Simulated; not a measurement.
# YSe, HSE06: a self-consistent calculation at fixed positions

Program: an electronic-structure code (development build), plane waves with its own PAW datasets. The cell is a known structure type with other elements put in, at an estimated volume, with no exact symmetry. It was generated, and needn't be a real material.

## Input

Lengths are in Å, energies in eV and positions fractional. Keys for the starting density, mixing and convergence are left out.

```yaml
crystal:
  lattice:
    - [0.01161311, 2.85071449, 2.81808029]
    - [2.85973712, -0.01045309, 2.84014649]
    - [2.84825378, 2.86129735, 0.00103025]
  atoms:
    - { symbol: "Y", position: [0.45096, 0.558297, 0.466872] }
    - { symbol: Se, position: [0.97663, 0.999743, 0.020885] }
kpoints:
  mp_grid: { grid: [3, 3, 3], shift: [0, 0, 0] }
magnetization:
  spin_polarized: false
scf:
  occupations: { method: fermi_dirac, width: 0.0618 }
hamiltonian:
  pseudopotentials: { kind: paw }
  xc: hse06
basis:
  ecutwfc: 420
```

## Result

The hybrid ran on the mesh above. Its free energy and density were then corrected to a 6×5×6 mesh, by adding the change that a PBE run showed between the two meshes.

- Free energy: -9325.2534 eV per cell, -4662.6267 eV per atom (its zero depends on the PAW datasets)
- Valence electrons: 27
- k-points at the start of the run: 14
- Spin: not polarised

Electrons near each atom are the smooth valence density's integral over a sphere (radii in Å: Y 1.40, Se 1.40). The spheres may overlap, only waves up to 11 Å⁻¹ are summed, and the values aren't ionic charges.

| Atom | Electrons |
|---|---|
| Y 1 | 8.95 |
| Se 2 | 15.29 |

Long-wave Fourier components of the smooth valence density, as its integral over the cell times exp(-iG·r), in electrons:

| h k l | d, Å | Re | Im |
|---|---|---|---|
| 0 1 0 | 3.303 | 6.17 | 2.13 |
| 1 1 1 | 3.287 | 5.86 | -0.67 |
| 0 0 1 | 3.285 | 5.81 | -2.74 |
| 1 0 0 | 3.269 | 5.94 | -0.07 |
| 1 0 1 | 2.861 | 14.8 | 2.61 |
| 0 1 1 | 2.848 | 15.3 | -2.14 |
| 1 1 0 | 2.829 | 15.2 | 1.26 |
| 0 1 -1 | 2.019 | 10.2 | -0.50 |
| 1 1 2 | 2.019 | 10.5 | 0.10 |
| 1 -1 0 | 2.018 | 10.0 | 2.92 |
| 1 2 1 | 2.015 | 10.6 | -0.46 |
| 2 1 1 | 2.004 | 10.2 | 2.51 |
| 1 0 -1 | 1.999 | 10.3 | 2.42 |
| 1 -1 1 | 1.728 | 5.30 | -1.46 |

This state isn't known to be the ground state.
